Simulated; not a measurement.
# W4Mg4, PBE: a self-consistent calculation at fixed positions

Program: an electronic-structure code (development build), plane waves with its own PAW datasets. The cell is strained, with displaced atoms. It was generated, and needn't be a real material.

## Input

Lengths are in Å, energies in eV and positions fractional. Keys for the starting density, mixing and convergence are left out.

```yaml
crystal:
  lattice:
    - [9.810676, 0.057363, -0.062216]
    - [0.034687, 5.791361, -0.050597]
    - [-0.002998, -0.043808, 5.058709]
  atoms:
    - { symbol: W, position: [0.997561, 0.199392, 0.277499] }
    - { symbol: W, position: [0.491627, 0.169656, 0.259469] }
    - { symbol: W, position: [0.994249, 0.822546, 0.746097] }
    - { symbol: W, position: [0.510304, 0.835402, 0.756707] }
    - { symbol: Mg, position: [0.247345, 0.702014, 0.253225] }
    - { symbol: Mg, position: [0.761799, 0.653006, 0.23349] }
    - { symbol: Mg, position: [0.235162, 0.32929, 0.718404] }
    - { symbol: Mg, position: [0.751895, 0.316375, 0.75347] }
kpoints:
  mp_grid: { grid: [2, 3, 4], shift: [0.0, 0.0, 0.0] }
magnetization:
  spin_polarized: false
scf:
  occupations: { method: fermi_dirac }
  lower_state_search: "off"
hamiltonian:
  pseudopotentials: { kind: paw }
  xc: pbe
basis:
  ecutwfc: 420
```

## Result

- Free energy: -49211.9285 eV per cell, -6151.4911 eV per atom (its zero depends on the PAW datasets)
- Energy extrapolated to zero smearing: -49211.7138 eV per cell
- Valence electrons: 96
- k-points at the start of the run: 14
- Spin: not polarised

Electrons near each atom are the smooth valence density's integral over a sphere (radii in Å: W 1.40, Mg 1.40). The spheres may overlap, only waves up to 11 Å⁻¹ are summed, and the values aren't ionic charges.

| Atom | Electrons |
|---|---|
| W 1 | 11.72 |
| W 2 | 11.73 |
| W 3 | 11.71 |
| W 4 | 11.73 |
| Mg 5 | 8.58 |
| Mg 6 | 8.62 |
| Mg 7 | 8.60 |
| Mg 8 | 8.61 |

Long-wave Fourier components of the smooth valence density, as its integral over the cell times exp(-iG·r), in electrons:

| h k l | d, Å | Re | Im |
|---|---|---|---|
| 1 0 0 | 9.810 | 1.91 | 0.85 |
| 0 1 0 | 5.790 | 4.96 | -0.96 |
| 0 0 1 | 5.058 | -3.15 | 0.04 |
| 1 1 0 | 5.013 | -3.27 | -1.96 |
| 1 -1 0 | 4.961 | -3.67 | -0.88 |
| 2 0 0 | 4.905 | 9.22 | 0.45 |
| 1 0 -1 | 4.508 | -0.30 | 2.61 |
| 1 0 1 | 4.483 | -3.62 | 3.10 |
| 0 1 -1 | 3.842 | 4.42 | 2.43 |
| 0 1 1 | 3.777 | -4.92 | 5.17 |
| 2 1 0 | 3.765 | 28.9 | -0.29 |
| 2 -1 0 | 3.721 | 29.3 | 0.82 |
| 1 1 -1 | 3.594 | 2.98 | -0.42 |
| 1 -1 1 | 3.562 | -4.57 | 0.09 |

This state isn't known to be the ground state.
